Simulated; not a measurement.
# Rb3F6Tl, r2SCAN: a self-consistent calculation at fixed positions

Program: an electronic-structure code (development build), plane waves with its own PAW datasets. The cell matches entry 1529657 of the Crystallography Open Database, at 0.970 times its volume per atom.

## Input

Lengths are in Å, energies in eV and positions fractional. Keys for the starting density, mixing and convergence are left out.

```yaml
crystal:
  lattice:
    - [-3.23214102, 3.23214102, 4.66754821]
    - [3.23214102, -3.23214102, 4.66754821]
    - [3.23214102, 3.23214102, -4.66754821]
  atoms:
    - { symbol: Rb, position: [0.5, 0.5, 0.0] }
    - { symbol: F, position: [0.21, 0.21, 0.0] }
    - { symbol: F, position: [0.79, 0.79, 0.0] }
    - { symbol: Rb, position: [0.75, 0.25, 0.5] }
    - { symbol: Rb, position: [0.25, 0.75, 0.5] }
    - { symbol: F, position: [0.0, 0.29, 0.29] }
    - { symbol: F, position: [0.29, 0.0, 0.29] }
    - { symbol: F, position: [0.0, 0.71, 0.71] }
    - { symbol: F, position: [0.71, 0.0, 0.71] }
    - { symbol: Tl, position: [0.0, 0.0, 0.0] }
kpoints:
  mp_grid: { grid: [4, 4, 4], shift: [0.5, 0.5, 0.5] }
magnetization:
  spin_polarized: false
scf:
  occupations: { method: fermi_dirac }
  lower_state_search: "off"
hamiltonian:
  pseudopotentials: { kind: paw }
  xc: r2scan
basis:
  ecutwfc: 500
```

## Result

- Free energy: -26154.6719 eV per cell, -2615.4672 eV per atom (its zero depends on the PAW datasets)
- Energy extrapolated to zero smearing: -26154.6719 eV per cell
- Valence electrons: 82
- k-points at the start of the run: 11
- Spin: not polarised

Electrons near each atom are the smooth valence density's integral over a sphere (radii in Å: Rb 1.40, F 0.96, Tl 1.40). The spheres may overlap, only waves up to 11 Å⁻¹ are summed, and the values aren't ionic charges.

| Atom | Electrons |
|---|---|
| Rb 1 | 7.45 |
| F 2 | 6.80 |
| F 3 | 6.80 |
| Rb 4 | 7.48 |
| Rb 5 | 7.48 |
| F 6 | 6.85 |
| F 7 | 6.85 |
| F 8 | 6.85 |
| F 9 | 6.85 |
| Tl 10 | 12.89 |

Long-wave Fourier components of the smooth valence density, as its integral over the cell times exp(-iG·r), in electrons:

| h k l | d, Å | Re | Im |
|---|---|---|---|
| 0 1 0 | 5.314 | 16.8 | 0.00 |
| 0 1 -1 | 5.314 | 16.8 | 0.00 |
| 1 0 0 | 5.314 | 16.8 | 0.00 |
| 1 0 -1 | 5.314 | 16.8 | 0.00 |
| 1 1 -1 | 4.668 | 17.9 | 0.00 |
| 0 0 1 | 4.571 | 9.68 | 0.00 |
| 1 -1 0 | 4.571 | 9.68 | 0.00 |
| 0 2 -1 | 3.266 | 5.31 | 0.00 |
| 1 1 0 | 3.266 | 5.31 | 0.00 |
| 1 1 -2 | 3.266 | 5.31 | 0.00 |
| 2 0 -1 | 3.266 | 5.31 | 0.00 |
| 1 -1 1 | 3.232 | 34.3 | 0.00 |
| 1 -1 -1 | 3.232 | 34.3 | 0.00 |
| 1 2 -2 | 2.804 | 3.38 | 0.00 |

This state isn't known to be the ground state.
